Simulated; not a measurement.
# F12Sb2Mn, r2SCAN: a self-consistent calculation at fixed positions

Program: an electronic-structure code (development build), plane waves with its own PAW datasets. The cell is a slab in vacuum. It was generated, and needn't be a real material.

## Input

Lengths are in Å, energies in eV and positions fractional. Keys for the starting density, mixing and convergence are left out.

```yaml
crystal:
  lattice:
    - [5.66527, 0.0, 0.0]
    - [2.315521, 8.723907, 0.0]
    - [0.0, 0.0, 20.86223771]
  atoms:
    - { symbol: F, position: [0.601175, 0.517198, 0.57220042] }
    - { symbol: F, position: [0.174042, 0.362747, 0.58791845] }
    - { symbol: F, position: [0.620516, 0.806639, 0.57586749] }
    - { symbol: F, position: [0.159616, 0.076986, 0.58423959] }
    - { symbol: Sb, position: [0.021088, 0.761623, 0.40743472] }
    - { symbol: Sb, position: [0.283674, 0.197068, 0.52536823] }
    - { symbol: F, position: [0.933706, 0.909865, 0.47155549] }
    - { symbol: F, position: [0.38395, 0.046131, 0.46432742] }
    - { symbol: Mn, position: [0.665408, 0.468396, 0.46811089] }
    - { symbol: F, position: [0.937111, 0.612133, 0.46346995] }
    - { symbol: F, position: [0.394844, 0.345719, 0.47548924] }
    - { symbol: F, position: [0.172843, 0.726139, 0.59256528] }
    - { symbol: F, position: [0.590708, 0.1595, 0.57008621] }
    - { symbol: F, position: [0.340419, 0.672401, 0.44715891] }
    - { symbol: F, position: [0.972367, 0.28236, 0.48817593] }
kpoints:
  mp_grid: { grid: [4, 2, 1], shift: [0.0, 0.0, 0.0] }
magnetization:
  spin_polarized: false
scf:
  occupations: { method: fermi_dirac, width: 0.137 }
  lower_state_search: "off"
hamiltonian:
  pseudopotentials: { kind: paw }
  xc: r2scan
efield:
  axis: 3
  dipole_correction: true
basis:
  ecutwfc: 500
```

## Result

- Free energy: -26605.2576 eV per cell, -1773.6838 eV per atom (its zero depends on the PAW datasets)
- Energy extrapolated to zero smearing: -26604.7984 eV per cell
- Valence electrons: 129
- k-points at the start of the run: 6
- Spin: not polarised

Electrons near each atom are the smooth valence density's integral over a sphere (radii in Å: F 0.96, Sb 1.40, Mn 1.40). The spheres may overlap, only waves up to 11 Å⁻¹ are summed, and the values aren't ionic charges.

| Atom | Electrons |
|---|---|
| F 1 | 6.44 |
| F 2 | 6.69 |
| F 3 | 6.35 |
| F 4 | 6.71 |
| Sb 5 | 13.39 |
| Sb 6 | 14.18 |
| F 7 | 6.70 |
| F 8 | 6.78 |
| Mn 9 | 13.78 |
| F 10 | 6.72 |
| F 11 | 6.78 |
| F 12 | 6.33 |
| F 13 | 6.71 |
| F 14 | 6.72 |
| F 15 | 6.79 |

Long-wave Fourier components of the smooth valence density, as the integral over the cell of the density times exp(-iG·r), in electrons:

| h k l | d, Å | Re | Im |
|---|---|---|---|
| 0 0 1 | 20.862 | -119 | 3.85 |
| 0 0 2 | 10.431 | 91.4 | -5.58 |
| 0 1 0 | 8.724 | -9.71 | -2.46 |
| 0 1 1 | 8.049 | 19.8 | 7.98 |
| 0 1 -1 | 8.049 | -0.92 | 1.83 |
| 0 0 3 | 6.954 | -55.1 | 3.54 |
| 0 1 2 | 6.692 | -26.2 | -17.2 |
| 0 1 -2 | 6.692 | 9.04 | -5.03 |
| 1 0 0 | 5.476 | 1.80 | -15.0 |
| 0 1 3 | 5.438 | 27.4 | 27.1 |
| 0 1 -3 | 5.438 | -12.8 | 9.45 |
| 1 0 1 | 5.296 | 4.36 | 5.74 |
| 1 0 -1 | 5.296 | -4.78 | 20.3 |
| 1 1 0 | 5.289 | -5.02 | 3.00 |

This state isn't known to be the ground state. Spin polarisation was switched off, and a magnetic state may lie much lower.
